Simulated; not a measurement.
# HoSe2Rb, a composed functional: a self-consistent calculation at fixed positions

Program: an electronic-structure code (development build), plane waves with its own PAW datasets. The cell is a known structure type with other elements put in, at an estimated volume. It was generated, and needn't be a real material.

## Input

Lengths are in Å, energies in eV and positions fractional. Keys for the starting density, mixing and convergence are left out.

```yaml
crystal:
  lattice:
    - [2.098807, 3.635236, 0.0]
    - [-2.098807, 3.635236, 0.0]
    - [0.0, -2.42349, 7.917623]
  atoms:
    - { symbol: Ho, position: [0.5, 0.5, 0.5] }
    - { symbol: Se, position: [0.2309, 0.2309, 0.6927] }
    - { symbol: Se, position: [0.7691, 0.7691, 0.3073] }
    - { symbol: Rb, position: [0.0, 0.0, 0.0] }
kpoints:
  mp_grid: { grid: [5, 5, 3], shift: [0.5, 0.5, 0.5] }
magnetization:
  spin_polarized: false
scf:
  occupations: { method: methfessel_paxton, width: 0.0636 }
  lower_state_search: "off"
hamiltonian:
  pseudopotentials: { kind: paw }
  xc: { exchange: { rpbe: 0.76, rpw86: 0.24 }, correlation: pbe }
basis:
  ecutwfc: 420
```

## Result

- Free energy: -25592.1026 eV per cell, -6398.0256 eV per atom (its zero depends on the PAW datasets)
- Energy extrapolated to zero smearing: -25592.0985 eV per cell
- Valence electrons: 62
- k-points at the start of the run: 24
- Spin: not polarised

Electrons near each atom are the smooth valence density's integral over a sphere (radii in Å: Ho 1.40, Se 1.40, Rb 1.40). The spheres may overlap, only waves up to 11 Å⁻¹ are summed, and the values aren't ionic charges.

| Atom | Electrons |
|---|---|
| Ho 1 | 18.89 |
| Se 2 | 15.11 |
| Se 3 | 15.11 |
| Rb 4 | 7.43 |

Long-wave Fourier components of the smooth valence density, as its integral over the cell times exp(-iG·r), in electrons:

| h k l | d, Å | Re | Im |
|---|---|---|---|
| 0 0 1 | 7.918 | -22.2 | 0.00 |
| 0 0 2 | 3.959 | 2.10 | 0.00 |
| 1 0 0 | 3.593 | -7.03 | 0.00 |
| 1 1 -1 | 3.593 | -7.03 | 0.00 |
| 0 1 0 | 3.593 | -7.03 | 0.00 |
| 1 0 -1 | 3.476 | -3.48 | 0.00 |
| 0 1 -1 | 3.476 | -3.48 | 0.00 |
| 1 1 0 | 3.476 | -3.48 | 0.00 |
| 1 0 1 | 3.100 | 38.1 | 0.00 |
| 1 1 -2 | 3.100 | 38.1 | 0.00 |
| 0 1 1 | 3.100 | 38.1 | 0.00 |
| 1 0 -2 | 2.887 | 2.78 | 0.00 |
| 0 1 -2 | 2.887 | 2.78 | 0.00 |
| 1 1 1 | 2.887 | 2.78 | 0.00 |

This state isn't known to be the ground state.
